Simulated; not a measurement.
# PdS2, PBE: a self-consistent calculation at fixed positions

Program: an electronic-structure code (development build), plane waves with its own PAW datasets. The cell is a known structure type with other elements put in, at an estimated volume. It was generated, and needn't be a real material.

## Input

Lengths are in Å, energies in eV and positions fractional. Keys for the starting density, mixing and convergence are left out.

```yaml
crystal:
  lattice:
    - [3.52925513, 0.0, 0.0]
    - [-1.76462706, 3.05642498, 0.0]
    - [0.0, 0.0, 5.00894218]
  atoms:
    - { symbol: Pd, position: [0.0, 0.0, 0.0] }
    - { symbol: S, position: [0.33333, 0.66667, 0.2492] }
    - { symbol: S, position: [0.66667, 0.33333, 0.7508] }
kpoints:
  mp_grid: { grid: [6, 6, 4], shift: [0.0, 0.0, 0.0] }
magnetization:
  spin_polarized: false
scf:
  occupations: { method: fermi_dirac }
  lower_state_search: "off"
hamiltonian:
  pseudopotentials: { kind: paw }
  xc: pbe
basis:
  ecutwfc: 420
```

## Result

- Free energy: -8777.4769 eV per cell, -2925.8256 eV per atom (its zero depends on the PAW datasets)
- Energy extrapolated to zero smearing: -8777.4655 eV per cell
- Valence electrons: 30
- k-points at the start of the run: 24
- Spin: not polarised

Electrons near each atom are the smooth valence density's integral over a sphere (radii in Å: Pd 1.40, S 1.32). The spheres may overlap, only waves up to 11 Å⁻¹ are summed, and the values aren't ionic charges.

| Atom | Electrons |
|---|---|
| Pd 1 | 17.58 |
| S 2 | 5.30 |
| S 3 | 5.30 |

Long-wave Fourier components of the smooth valence density, as the integral over the cell of the density times exp(-iG·r), in electrons:

| h k l | d, Å | Re | Im |
|---|---|---|---|
| 0 0 1 | 5.009 | 15.1 | 0.00 |
| 0 1 0 | 3.056 | 9.08 | 0.00 |
| 1 0 0 | 3.056 | 9.08 | 0.00 |
| 1 -1 0 | 3.056 | 9.08 | 0.00 |
| 1 0 1 | 2.609 | 6.83 | 0.00 |
| 1 0 -1 | 2.609 | 13.5 | 0.00 |
| 0 1 1 | 2.609 | 13.5 | 0.00 |
| 0 1 -1 | 2.609 | 6.83 | 0.00 |
| 1 -1 1 | 2.609 | 13.5 | 0.00 |
| 1 -1 -1 | 2.609 | 6.83 | 0.00 |
| 0 0 2 | 2.505 | 6.33 | 0.00 |
| 0 1 2 | 1.937 | 7.66 | 0.00 |
| 0 1 -2 | 1.937 | 7.66 | 0.00 |
| 1 0 2 | 1.937 | 7.66 | 0.00 |

This state isn't known to be the ground state.
